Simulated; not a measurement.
# Er3In3Rh3, PBE: a self-consistent calculation at fixed positions

Program: an electronic-structure code (development build), plane waves with its own PAW datasets. The cell is a slab in vacuum. It was generated, and needn't be a real material.

## Input

Lengths are in Å, energies in eV and positions fractional. Keys for the starting density, mixing and convergence are left out.

```yaml
crystal:
  lattice:
    - [7.534347, 0.0, 0.0]
    - [0.050061, -3.914143, 0.0]
    - [0.0, 0.0, 17.472399]
  atoms:
    - { symbol: Er, position: [0.006227, 0.449626, 0.335874] }
    - { symbol: Er, position: [0.135374, 0.494187, 0.121588] }
    - { symbol: Er, position: [0.632896, 0.516316, 0.175736] }
    - { symbol: In, position: [0.64299, 0.982498, 0.333793] }
    - { symbol: In, position: [0.286964, 0.968816, 0.24734] }
    - { symbol: In, position: [0.816837, 0.989782, 0.042909] }
    - { symbol: Rh, position: [0.41729, 0.490278, 0.330841] }
    - { symbol: Rh, position: [0.916616, 0.979126, 0.209903] }
    - { symbol: Rh, position: [0.4432, 0.984835, 0.070262] }
kpoints:
  mp_grid: { grid: [3, 5, 1], shift: [0.5, 0.0, 0.0] }
magnetization:
  spin_polarized: false
scf:
  occupations: { method: fermi_dirac }
  lower_state_search: "off"
hamiltonian:
  pseudopotentials: { kind: paw }
  xc: pbe
basis:
  ecutwfc: 420
```

## Result

- Free energy: -72261.4369 eV per cell, -8029.0485 eV per atom (its zero depends on the PAW datasets)
- Energy extrapolated to zero smearing: -72260.5164 eV per cell
- Valence electrons: 156
- k-points at the start of the run: 8
- Spin: not polarised

Electrons near each atom are the smooth valence density's integral over a sphere (radii in Å: Er 1.40, In 1.40, Rh 1.40). The spheres may overlap, only waves up to 11 Å⁻¹ are summed, and the values aren't ionic charges.

| Atom | Electrons |
|---|---|
| Er 1 | 19.97 |
| Er 2 | 19.96 |
| Er 3 | 19.98 |
| In 4 | 11.57 |
| In 5 | 11.63 |
| In 6 | 11.37 |
| Rh 7 | 16.30 |
| Rh 8 | 16.21 |
| Rh 9 | 15.97 |

Long-wave Fourier components of the smooth valence density, as its integral over the cell times exp(-iG·r), in electrons:

| h k l | d, Å | Re | Im |
|---|---|---|---|
| 0 0 1 | 17.472 | 31.6 | -118 |
| 0 0 2 | 8.736 | -41.3 | -21.7 |
| 1 0 0 | 7.534 | -0.28 | 2.03 |
| 1 0 1 | 6.918 | -1.81 | 0.82 |
| 1 0 -1 | 6.918 | -1.85 | 4.03 |
| 0 0 3 | 5.824 | 13.8 | -11.9 |
| 1 0 2 | 5.705 | -3.81 | 0.29 |
| 1 0 -2 | 5.705 | -5.58 | 0.40 |
| 1 0 3 | 4.608 | -10.1 | 1.02 |
| 1 0 -3 | 4.608 | 0.57 | -7.08 |
| 0 0 4 | 4.368 | -24.5 | -29.8 |
| 0 1 0 | 3.914 | -9.35 | 1.44 |
| 0 1 1 | 3.820 | 14.6 | 19.1 |
| 0 1 -1 | 3.820 | 12.8 | -9.19 |

This state isn't known to be the ground state.
